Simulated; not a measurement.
# Mo2P2, BLYP: a self-consistent calculation at fixed positions

Program: an electronic-structure code (development build), plane waves with its own PAW datasets. The cell is a known structure type with other elements put in, then strained and with its atoms displaced. It was generated, and needn't be a real material.

## Input

Lengths are in Å, energies in eV and positions fractional. Keys for the starting density, mixing and convergence are left out.

```yaml
crystal:
  lattice:
    - [1.583902, 2.708473, -0.086464]
    - [-1.604426, 2.720323, -0.054897]
    - [-0.061744, -0.159636, 6.149569]
  atoms:
    - { symbol: Mo, position: [0.987604, 0.055109, 0.008898] }
    - { symbol: Mo, position: [0.015436, 0.004144, 0.450676] }
    - { symbol: P, position: [0.386439, 0.326004, 0.24449] }
    - { symbol: P, position: [0.676478, 0.636438, 0.735738] }
kpoints:
  mp_grid: { grid: [7, 6, 3], shift: [0.0, 0.0, 0.0] }
magnetization:
  spin_polarized: false
scf:
  occupations: { method: fermi_dirac }
  lower_state_search: "off"
hamiltonian:
  pseudopotentials: { kind: paw }
  xc: blyp
basis:
  ecutwfc: 420
```

## Result

- Free energy: -11456.8269 eV per cell, -2864.2067 eV per atom (its zero depends on the PAW datasets)
- Energy extrapolated to zero smearing: -11456.7955 eV per cell
- Valence electrons: 38
- k-points at the start of the run: 64
- Spin: not polarised

Electrons near each atom are the smooth valence density's integral over a sphere (radii in Å: Mo 1.40, P 1.39). The spheres may overlap, only waves up to 11 Å⁻¹ are summed, and the values aren't ionic charges.

| Atom | Electrons |
|---|---|
| Mo 1 | 13.31 |
| Mo 2 | 13.49 |
| P 3 | 6.27 |
| P 4 | 5.08 |

Long-wave Fourier components of the smooth valence density, as its integral over the cell times exp(-iG·r), in electrons:

| h k l | d, Å | Re | Im |
|---|---|---|---|
| 0 0 1 | 6.142 | 0.34 | -4.38 |
| 0 0 2 | 3.071 | 10.6 | 3.32 |
| 0 1 0 | 2.758 | 12.1 | -2.89 |
| 1 0 0 | 2.738 | 12.2 | 0.24 |
| 1 1 0 | 2.712 | 12.7 | -2.60 |
| 1 0 -1 | 2.543 | 2.31 | 2.90 |
| 1 1 -1 | 2.530 | -1.79 | 1.65 |
| 0 1 -1 | 2.525 | 2.06 | 0.42 |
| 0 1 1 | 2.508 | -2.10 | -4.62 |
| 1 0 1 | 2.461 | -1.49 | -0.90 |
| 1 1 1 | 2.434 | 1.77 | -3.11 |
| 1 0 -2 | 2.090 | 8.76 | -2.39 |
| 1 1 -2 | 2.087 | 8.48 | -4.06 |
| 0 1 -2 | 2.061 | 8.60 | -3.76 |

This state isn't known to be the ground state.
